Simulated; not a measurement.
# Mn2Cr4S8, a composed functional: a self-consistent calculation at fixed positions

Program: an electronic-structure code (development build), plane waves with its own PAW datasets. The cell is a known structure type with other elements put in, then strained and with its atoms displaced. It was generated, and needn't be a real material.

## Input

Lengths are in Å, energies in eV and positions fractional. Keys for the starting density, mixing and convergence are left out.

```yaml
crystal:
  lattice:
    - [0.056175, 5.078859, 4.933491]
    - [5.180056, -0.218827, 5.208494]
    - [4.983268, 5.157073, -0.022039]
  atoms:
    - { symbol: Mn, position: [0.0028, 0.998601, 0.99388] }
    - { symbol: Mn, position: [0.256926, 0.252032, 0.233213] }
    - { symbol: Cr, position: [0.618614, 0.614082, 0.626336] }
    - { symbol: Cr, position: [0.132736, 0.627999, 0.628342] }
    - { symbol: Cr, position: [0.620276, 0.613098, 0.137164] }
    - { symbol: Cr, position: [0.627317, 0.122677, 0.629588] }
    - { symbol: S, position: [0.380213, 0.382496, 0.389984] }
    - { symbol: S, position: [0.393769, 0.874074, 0.860718] }
    - { symbol: S, position: [0.382854, 0.391682, 0.838154] }
    - { symbol: S, position: [0.866911, 0.392575, 0.867044] }
    - { symbol: S, position: [0.839989, 0.366687, 0.397511] }
    - { symbol: S, position: [0.854556, 0.850289, 0.879868] }
    - { symbol: S, position: [0.38979, 0.821254, 0.394107] }
    - { symbol: S, position: [0.858111, 0.864495, 0.403305] }
kpoints:
  mp_grid: { grid: [3, 3, 3], shift: [0.5, 0.0, 0.0] }
magnetization:
  spin_polarized: false
scf:
  occupations: { method: fermi_dirac }
  lower_state_search: "off"
hamiltonian:
  pseudopotentials: { kind: paw }
  xc: { exchange: r2scan, correlation: pbe }
basis:
  ecutwfc: 500
```

## Result

- Free energy: -28583.8424 eV per cell, -2041.7030 eV per atom (its zero depends on the PAW datasets)
- Energy extrapolated to zero smearing: -28583.4950 eV per cell
- Valence electrons: 134
- k-points at the start of the run: 14
- Spin: not polarised

Electrons near each atom are the smooth valence density's integral over a sphere (radii in Å: Mn 1.40, Cr 1.40, S 1.32). The spheres may overlap, only waves up to 11 Å⁻¹ are summed, and the values aren't ionic charges.

| Atom | Electrons |
|---|---|
| Mn 1 | 14.31 |
| Mn 2 | 14.17 |
| Cr 3 | 13.27 |
| Cr 4 | 13.31 |
| Cr 5 | 13.25 |
| Cr 6 | 13.23 |
| S 7 | 5.41 |
| S 8 | 5.43 |
| S 9 | 5.51 |
| S 10 | 5.36 |
| S 11 | 5.45 |
| S 12 | 5.43 |
| S 13 | 5.47 |
| S 14 | 5.36 |

Long-wave Fourier components of the smooth valence density, as the integral over the cell of the density times exp(-iG·r), in electrons:

| h k l | d, Å | Re | Im |
|---|---|---|---|
| 0 1 0 | 6.177 | -8.16 | 5.77 |
| 0 0 1 | 5.865 | -5.86 | 7.53 |
| 1 1 1 | 5.842 | -8.94 | -4.94 |
| 1 0 0 | 5.749 | -8.30 | 5.57 |
| 1 0 1 | 5.220 | 2.67 | -0.67 |
| 1 1 0 | 5.071 | 3.92 | 0.76 |
| 0 1 1 | 5.048 | 1.29 | -0.43 |
| 0 1 -1 | 3.745 | 23.6 | -2.43 |
| 1 -1 0 | 3.675 | 23.3 | 0.27 |
| 1 2 1 | 3.668 | 23.6 | -1.95 |
| 1 1 2 | 3.584 | 22.8 | 0.40 |
| 2 1 1 | 3.538 | 23.2 | -0.27 |
| 1 0 -1 | 3.493 | 22.7 | -2.12 |
| 1 -1 1 | 3.219 | 24.1 | -26.5 |

This state isn't known to be the ground state. Spin polarisation was switched off, and a magnetic state may lie much lower.
